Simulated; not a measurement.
# Cd6Lu2, r2SCAN: a self-consistent calculation at fixed positions

Program: an electronic-structure code (development build), plane waves with its own PAW datasets. The cell is a known structure type with other elements put in, at an estimated volume, with no exact symmetry. It was generated, and needn't be a real material.

## Input

Lengths are in Å, energies in eV and positions fractional. Keys for the starting density, mixing and convergence are left out.

```yaml
crystal:
  lattice:
    - [3.63430908, 5.38509116, -0.01830345]
    - [3.63470676, -5.38536066, -0.01796935]
    - [0.02423839, 0.0001514, -4.88445344]
  atoms:
    - { symbol: Cd, position: [0.298547, 0.098587, 0.785869] }
    - { symbol: Cd, position: [0.730768, 0.884733, 0.253869] }
    - { symbol: Cd, position: [0.128115, 0.329672, 0.267221] }
    - { symbol: Cd, position: [0.879833, 0.733389, 0.751372] }
    - { symbol: Lu, position: [0.364936, 0.642023, 0.730725] }
    - { symbol: Lu, position: [0.648497, 0.379317, 0.275739] }
    - { symbol: Cd, position: [0.833284, 0.190954, 0.768024] }
    - { symbol: Cd, position: [0.177943, 0.830316, 0.244692] }
kpoints:
  mp_grid: { grid: [3, 3, 4], shift: [0.0, 0.0, 0.5] }
magnetization:
  spin_polarized: false
scf:
  occupations: { method: fermi_dirac }
  lower_state_search: "off"
hamiltonian:
  pseudopotentials: { kind: paw }
  xc: r2scan
basis:
  ecutwfc: 500
```

## Result

- Free energy: -79098.0567 eV per cell, -9887.2571 eV per atom (its zero depends on the PAW datasets)
- Energy extrapolated to zero smearing: -79097.9892 eV per cell
- Valence electrons: 170
- k-points at the start of the run: 18
- Spin: not polarised

Electrons near each atom are the smooth valence density's integral over a sphere (radii in Å: Cd 1.40, Lu 1.40). The spheres may overlap, only waves up to 11 Å⁻¹ are summed, and the values aren't ionic charges.

| Atom | Electrons |
|---|---|
| Cd 1 | 18.79 |
| Cd 2 | 18.80 |
| Cd 3 | 18.79 |
| Cd 4 | 18.83 |
| Lu 5 | 22.72 |
| Lu 6 | 22.70 |
| Cd 7 | 18.77 |
| Cd 8 | 18.80 |

Long-wave Fourier components of the smooth valence density, as its integral over the cell times exp(-iG·r), in electrons:

| h k l | d, Å | Re | Im |
|---|---|---|---|
| 0 1 0 | 6.025 | 2.48 | 4.56 |
| 1 0 0 | 6.025 | 6.67 | 0.64 |
| 1 -1 0 | 5.385 | 3.81 | -0.27 |
| 0 0 1 | 4.884 | -1.81 | -0.30 |
| 1 0 1 | 3.810 | 12.9 | -4.52 |
| 0 1 1 | 3.810 | -2.08 | 4.84 |
| 0 1 -1 | 3.779 | 17.9 | -7.84 |
| 1 0 -1 | 3.779 | -8.03 | 0.40 |
| 1 1 0 | 3.634 | 18.0 | -0.37 |
| 1 -1 1 | 3.618 | -8.33 | -4.50 |
| 1 -1 -1 | 3.618 | 7.96 | -2.48 |
| 1 -2 0 | 3.219 | 0.75 | -15.1 |
| 2 -1 0 | 3.219 | 2.56 | 9.94 |
| 0 2 0 | 3.013 | -34.3 | 11.9 |

This state isn't known to be the ground state.
